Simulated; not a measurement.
# Rb2Pa2F12, PBE: a self-consistent calculation at fixed positions

Program: an electronic-structure code (development build), plane waves with its own PAW datasets. The cell matches entry 1008938 of the Crystallography Open Database, at 1.022 times its volume per atom.

## Input

Lengths are in Å, energies in eV and positions fractional. Keys for the starting density, mixing and convergence are left out.

```yaml
crystal:
  lattice:
    - [4.05412, 6.057278, 0.0]
    - [4.05412, -6.057278, 0.0]
    - [0.0, 0.0, -5.904448]
  atoms:
    - { symbol: Rb, position: [0.25, 0.75, 0.5468] }
    - { symbol: Rb, position: [0.75, 0.25, 0.4532] }
    - { symbol: Pa, position: [0.5, 0.0, 0.0] }
    - { symbol: Pa, position: [0.0, 0.5, 0.0] }
    - { symbol: F, position: [0.4294, 0.5706, 0.8541] }
    - { symbol: F, position: [0.0706, 0.9294, 0.8541] }
    - { symbol: F, position: [0.5706, 0.4294, 0.1459] }
    - { symbol: F, position: [0.9294, 0.0706, 0.1459] }
    - { symbol: F, position: [0.6855, 0.9263, 0.7524] }
    - { symbol: F, position: [0.8145, 0.5737, 0.7524] }
    - { symbol: F, position: [0.9263, 0.6855, 0.2476] }
    - { symbol: F, position: [0.5737, 0.8145, 0.2476] }
    - { symbol: F, position: [0.3145, 0.0737, 0.2476] }
    - { symbol: F, position: [0.1855, 0.4263, 0.2476] }
    - { symbol: F, position: [0.0737, 0.3145, 0.7524] }
    - { symbol: F, position: [0.4263, 0.1855, 0.7524] }
kpoints:
  mp_grid: { grid: [3, 3, 3], shift: [0.5, 0.5, 0.5] }
magnetization:
  spin_polarized: false
scf:
  occupations: { method: fermi_dirac }
  lower_state_search: "off"
hamiltonian:
  pseudopotentials: { kind: paw }
  xc: pbe
basis:
  ecutwfc: 420
```

## Result

- Free energy: -43538.6664 eV per cell, -2721.1666 eV per atom (its zero depends on the PAW datasets)
- Energy extrapolated to zero smearing: -43538.6027 eV per cell
- Valence electrons: 128
- k-points at the start of the run: 8
- Spin: not polarised

Electrons near each atom are the smooth valence density's integral over a sphere (radii in Å: Rb 1.40, Pa 1.40, F 0.96). The spheres may overlap, only waves up to 11 Å⁻¹ are summed, and the values aren't ionic charges.

| Atom | Electrons |
|---|---|
| Rb 1 | 7.50 |
| Rb 2 | 7.50 |
| Pa 3 | 9.61 |
| Pa 4 | 9.61 |
| F 5 | 6.53 |
| F 6 | 6.53 |
| F 7 | 6.53 |
| F 8 | 6.53 |
| F 9 | 6.63 |
| F 10 | 6.63 |
| F 11 | 6.63 |
| F 12 | 6.63 |
| F 13 | 6.63 |
| F 14 | 6.63 |
| F 15 | 6.63 |
| F 16 | 6.63 |

Long-wave Fourier components of the smooth valence density, as the integral over the cell of the density times exp(-iG·r), in electrons:

| h k l | d, Å | Re | Im |
|---|---|---|---|
| 1 -1 0 | 6.057 | -12.4 | 0.00 |
| 0 0 1 | 5.904 | 22.2 | 0.00 |
| 0 1 1 | 4.441 | -0.32 | 0.00 |
| 0 1 -1 | 4.441 | 0.32 | 0.00 |
| 1 0 1 | 4.441 | 0.32 | 0.00 |
| 1 0 -1 | 4.441 | -0.32 | 0.00 |
| 1 -1 1 | 4.228 | 6.45 | 0.00 |
| 1 -1 -1 | 4.228 | 6.45 | 0.00 |
| 1 1 0 | 4.054 | -15.4 | 0.00 |
| 0 2 0 | 3.369 | 14.4 | 0.00 |
| 2 0 0 | 3.369 | 14.4 | 0.00 |
| 1 1 1 | 3.342 | -6.66 | 0.00 |
| 1 1 -1 | 3.342 | -6.66 | 0.00 |
| 1 -2 1 | 3.083 | 3.12 | 0.00 |

This state isn't known to be the ground state.
